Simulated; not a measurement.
# Sn4Ba4Zn4, r2SCAN: a self-consistent calculation at fixed positions

Program: an electronic-structure code (development build), plane waves with its own PAW datasets. The cell is a slab in vacuum. It was generated, and needn't be a real material.

## Input

Lengths are in Å, energies in eV and positions fractional. Keys for the starting density, mixing and convergence are left out.

```yaml
crystal:
  lattice:
    - [10.940079, 0.0, 0.0]
    - [1.077353, -4.597351, 0.0]
    - [0.0, 0.0, 19.450733]
  atoms:
    - { symbol: Sn, position: [0.848188, 0.670526, 0.166593] }
    - { symbol: Sn, position: [0.96461, 0.116958, 0.359758] }
    - { symbol: Sn, position: [0.319374, 0.944911, 0.129635] }
    - { symbol: Sn, position: [0.453598, 0.360911, 0.331372] }
    - { symbol: Ba, position: [0.034457, 0.123889, 0.050448] }
    - { symbol: Ba, position: [0.162639, 0.52633, 0.244072] }
    - { symbol: Ba, position: [0.593413, 0.314176, 0.144723] }
    - { symbol: Ba, position: [0.713613, 0.735912, 0.343283] }
    - { symbol: Zn, position: [0.291371, 0.454204, 0.065438] }
    - { symbol: Zn, position: [0.421868, 0.88275, 0.257175] }
    - { symbol: Zn, position: [0.769203, 0.712585, 0.029605] }
    - { symbol: Zn, position: [0.893021, 0.154732, 0.224517] }
kpoints:
  mp_grid: { grid: [2, 4, 1], shift: [0.0, 0.0, 0.0] }
magnetization:
  spin_polarized: false
scf:
  occupations: { method: fermi_dirac }
  lower_state_search: "off"
hamiltonian:
  pseudopotentials: { kind: paw }
  xc: r2scan
basis:
  ecutwfc: 500
```

## Result

- Free energy: -61316.5846 eV per cell, -5109.7154 eV per atom (its zero depends on the PAW datasets)
- Energy extrapolated to zero smearing: -61316.4363 eV per cell
- Valence electrons: 144
- k-points at the start of the run: 6
- Spin: not polarised

Electrons near each atom are the smooth valence density's integral over a sphere (radii in Å: Sn 1.40, Ba 1.40, Zn 1.40). The spheres may overlap, only waves up to 11 Å⁻¹ are summed, and the values aren't ionic charges.

| Atom | Electrons |
|---|---|
| Sn 1 | 12.36 |
| Sn 2 | 12.13 |
| Sn 3 | 12.36 |
| Sn 4 | 12.20 |
| Ba 5 | 7.32 |
| Ba 6 | 7.35 |
| Ba 7 | 7.33 |
| Ba 8 | 7.34 |
| Zn 9 | 11.09 |
| Zn 10 | 11.15 |
| Zn 11 | 10.95 |
| Zn 12 | 11.22 |

Long-wave Fourier components of the smooth valence density, as the integral over the cell of the density times exp(-iG·r), in electrons:

| h k l | d, Å | Re | Im |
|---|---|---|---|
| 0 0 1 | 19.451 | 34.8 | -104 |
| 1 0 0 | 10.652 | 3.43 | 4.00 |
| 0 0 2 | 9.725 | -28.0 | -21.9 |
| 1 0 1 | 9.342 | 4.96 | -3.21 |
| 1 0 -1 | 9.342 | 1.60 | -4.85 |
| 1 0 2 | 7.182 | -1.97 | -1.92 |
| 1 0 -2 | 7.182 | 13.6 | 1.22 |
| 0 0 3 | 6.484 | 14.6 | -11.9 |
| 1 0 3 | 5.538 | -5.42 | 0.06 |
| 1 0 -3 | 5.538 | 1.30 | 4.47 |
| 2 0 0 | 5.326 | -2.85 | 40.3 |
| 2 0 1 | 5.137 | 6.26 | 2.48 |
| 2 0 -1 | 5.137 | -58.7 | 15.1 |
| 0 0 4 | 4.863 | -8.87 | -22.6 |

This state isn't known to be the ground state.
